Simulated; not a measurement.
# ClLuO4Bi2, PBE: a self-consistent calculation at fixed positions

Program: an electronic-structure code (development build), plane waves with its own PAW datasets. The cell is strained, with displaced atoms. It was generated, and needn't be a real material.

## Input

Lengths are in Å, energies in eV and positions fractional. Keys for the starting density, mixing and convergence are left out.

```yaml
crystal:
  lattice:
    - [3.954997, -0.011712, 0.001832]
    - [-0.011712, 3.775273, 0.103439]
    - [0.004244, 0.239604, 8.840635]
  atoms:
    - { symbol: Cl, position: [0.007304, 0.976688, 0.506167] }
    - { symbol: Lu, position: [0.020496, 0.019228, 0.002013] }
    - { symbol: O, position: [0.497807, 0.99974, 0.841477] }
    - { symbol: O, position: [0.010432, 0.494691, 0.84453] }
    - { symbol: O, position: [0.516025, 0.997411, 0.148182] }
    - { symbol: O, position: [0.989704, 0.51828, 0.161772] }
    - { symbol: Bi, position: [0.489189, 0.509599, 0.731054] }
    - { symbol: Bi, position: [0.508242, 0.512077, 0.286401] }
kpoints:
  mp_grid: { grid: [5, 5, 2], shift: [0.5, 0.5, 0.0] }
magnetization:
  spin_polarized: false
scf:
  occupations: { method: fermi_dirac }
  lower_state_search: "off"
hamiltonian:
  pseudopotentials: { kind: paw }
  xc: pbe
basis:
  ecutwfc: 420
```

## Result

- Free energy: -42880.3100 eV per cell, -5360.0387 eV per atom (its zero depends on the PAW datasets)
- Energy extrapolated to zero smearing: -42880.3100 eV per cell
- Valence electrons: 86
- k-points at the start of the run: 26
- Spin: not polarised

Electrons near each atom are the smooth valence density's integral over a sphere (radii in Å: Cl 1.28, Lu 1.40, O 0.95, Bi 1.40). The spheres may overlap, only waves up to 11 Å⁻¹ are summed, and the values aren't ionic charges.

| Atom | Electrons |
|---|---|
| Cl 1 | 6.19 |
| Lu 2 | 22.92 |
| O 3 | 5.75 |
| O 4 | 5.74 |
| O 5 | 5.70 |
| O 6 | 5.69 |
| Bi 7 | 12.88 |
| Bi 8 | 12.72 |

Long-wave Fourier components of the smooth valence density, as its integral over the cell times exp(-iG·r), in electrons:

| h k l | d, Å | Re | Im |
|---|---|---|---|
| 0 0 1 | 8.831 | 25.4 | 0.31 |
| 0 0 2 | 4.415 | -2.40 | 1.15 |
| 1 0 0 | 3.955 | 4.58 | -2.46 |
| 0 1 0 | 3.771 | 4.63 | 0.15 |
| 1 0 1 | 3.611 | 19.4 | -2.58 |
| 1 0 -1 | 3.608 | 15.3 | -1.43 |
| 0 1 1 | 3.538 | 18.6 | -2.83 |
| 0 1 -1 | 3.402 | 16.9 | -2.78 |
| 0 1 2 | 2.948 | 35.7 | -5.31 |
| 1 0 2 | 2.948 | 34.8 | -4.24 |
| 1 0 -2 | 2.944 | 33.4 | -0.40 |
| 0 0 3 | 2.944 | 3.76 | -1.85 |
| 0 1 -2 | 2.793 | 33.0 | -0.13 |
| 1 -1 0 | 2.738 | 16.5 | 0.46 |

This state isn't known to be the ground state.
